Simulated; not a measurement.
# Rh4Ge4Sm2, PBE: a self-consistent calculation at fixed positions

Program: an electronic-structure code (development build), plane waves with its own PAW datasets. The cell is a slab in vacuum. It was generated, and needn't be a real material.

## Input

Lengths are in Å, energies in eV and positions fractional. Keys for the starting density, mixing and convergence are left out.

```yaml
crystal:
  lattice:
    - [8.635189, 0.0, 0.0]
    - [-2.26044, -5.419842, 0.0]
    - [0.0, 0.0, 14.540488]
  atoms:
    - { symbol: Rh, position: [0.424591, 0.839151, 0.031395] }
    - { symbol: Rh, position: [0.1473, 0.211428, 0.162691] }
    - { symbol: Rh, position: [0.436847, 0.352981, 0.032519] }
    - { symbol: Rh, position: [0.148435, 0.66606, 0.169318] }
    - { symbol: Ge, position: [0.183258, 0.454193, 0.032728] }
    - { symbol: Ge, position: [0.904722, 0.81426, 0.158346] }
    - { symbol: Ge, position: [0.661985, 0.696386, 0.034314] }
    - { symbol: Ge, position: [0.398382, 0.057019, 0.167775] }
    - { symbol: Sm, position: [0.796379, 0.288824, 0.101872] }
    - { symbol: Sm, position: [0.509398, 0.629206, 0.235296] }
kpoints:
  mp_grid: { grid: [3, 4, 1], shift: [0.0, 0.5, 0.0] }
magnetization:
  spin_polarized: false
scf:
  occupations: { method: fermi_dirac }
  lower_state_search: "off"
hamiltonian:
  pseudopotentials: { kind: paw }
  xc: pbe
basis:
  ecutwfc: 420
```

## Result

- Free energy: -59271.3719 eV per cell, -5927.1372 eV per atom (its zero depends on the PAW datasets)
- Energy extrapolated to zero smearing: -59270.4410 eV per cell
- Valence electrons: 156
- k-points at the start of the run: 6
- Spin: not polarised

Electrons near each atom are the smooth valence density's integral over a sphere (radii in Å: Rh 1.40, Ge 1.40, Sm 1.40). The spheres may overlap, only waves up to 11 Å⁻¹ are summed, and the values aren't ionic charges.

| Atom | Electrons |
|---|---|
| Rh 1 | 16.22 |
| Rh 2 | 16.25 |
| Rh 3 | 16.35 |
| Rh 4 | 16.24 |
| Ge 5 | 13.27 |
| Ge 6 | 12.94 |
| Ge 7 | 13.20 |
| Ge 8 | 13.10 |
| Sm 9 | 13.62 |
| Sm 10 | 13.64 |

Long-wave Fourier components of the smooth valence density, as its integral over the cell times exp(-iG·r), in electrons:

| h k l | d, Å | Re | Im |
|---|---|---|---|
| 0 0 1 | 14.540 | 104 | -89.1 |
| 1 0 0 | 7.970 | -20.9 | -25.6 |
| 0 0 2 | 7.270 | 15.2 | -89.2 |
| 1 0 1 | 6.989 | -33.3 | -14.1 |
| 1 0 -1 | 6.989 | -1.19 | -16.5 |
| 1 -1 0 | 5.593 | 9.56 | 11.4 |
| 0 1 0 | 5.420 | -16.1 | 11.0 |
| 1 0 2 | 5.371 | -33.2 | -2.72 |
| 1 0 -2 | 5.371 | -6.50 | 8.95 |
| 1 -1 1 | 5.220 | 4.18 | 3.90 |
| 1 -1 -1 | 5.220 | 2.42 | 14.8 |
| 0 1 1 | 5.079 | -4.97 | 5.79 |
| 0 1 -1 | 5.079 | -21.0 | -0.76 |
| 0 0 3 | 4.847 | -17.2 | -31.7 |

This state isn't known to be the ground state.
